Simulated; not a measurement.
# TlKSe2, PBE: a self-consistent calculation at fixed positions

Program: an electronic-structure code (development build), plane waves with its own PAW datasets. The cell is a known structure type with other elements put in, at an estimated volume. It was generated, and needn't be a real material.

## Input

Lengths are in Å, energies in eV and positions fractional. Keys for the starting density, mixing and convergence are left out.

```yaml
crystal:
  lattice:
    - [2.086898, 3.614607, 0.0]
    - [-2.086898, 3.614607, 0.0]
    - [0.0, -2.409738, 7.443716]
  atoms:
    - { symbol: Tl, position: [0.0, 0.0, 0.0] }
    - { symbol: K, position: [0.5, 0.5, 0.5] }
    - { symbol: Se, position: [0.73773, 0.73773, 0.21319] }
    - { symbol: Se, position: [0.26227, 0.26227, 0.78681] }
kpoints:
  mp_grid: { grid: [5, 5, 3], shift: [0.0, 0.0, 0.0] }
magnetization:
  spin_polarized: false
scf:
  occupations: { method: fermi_dirac }
  lower_state_search: "off"
hamiltonian:
  pseudopotentials: { kind: paw }
  xc: pbe
basis:
  ecutwfc: 420
```

## Result

- Free energy: -23922.2684 eV per cell, -5980.5671 eV per atom (its zero depends on the PAW datasets)
- Energy extrapolated to zero smearing: -23922.2629 eV per cell
- Valence electrons: 54
- k-points at the start of the run: 24
- Spin: not polarised

Electrons near each atom are the smooth valence density's integral over a sphere (radii in Å: Tl 1.40, K 1.40, Se 1.40). The spheres may overlap, only waves up to 11 Å⁻¹ are summed, and the values aren't ionic charges.

| Atom | Electrons |
|---|---|
| Tl 1 | 11.12 |
| K 2 | 7.88 |
| Se 3 | 14.97 |
| Se 4 | 14.97 |

Long-wave Fourier components of the smooth valence density, as its integral over the cell times exp(-iG·r), in electrons:

| h k l | d, Å | Re | Im |
|---|---|---|---|
| 0 0 1 | 7.444 | 10.4 | 0.00 |
| 0 0 2 | 3.722 | -7.78 | 0.00 |
| 1 1 -1 | 3.568 | 0.43 | 0.00 |
| 0 1 0 | 3.568 | 0.43 | 0.00 |
| 1 0 0 | 3.568 | 0.43 | 0.00 |
| 0 1 -1 | 3.439 | -9.94 | 0.00 |
| 1 1 0 | 3.439 | -9.94 | 0.00 |
| 1 0 -1 | 3.439 | -9.94 | 0.00 |
| 0 1 1 | 3.034 | 33.0 | 0.00 |
| 1 1 -2 | 3.034 | 33.0 | 0.00 |
| 1 0 1 | 3.034 | 33.0 | 0.00 |
| 0 1 -2 | 2.810 | -6.17 | 0.00 |
| 1 0 -2 | 2.810 | -6.17 | 0.00 |
| 1 1 1 | 2.810 | -6.17 | 0.00 |

This state isn't known to be the ground state.
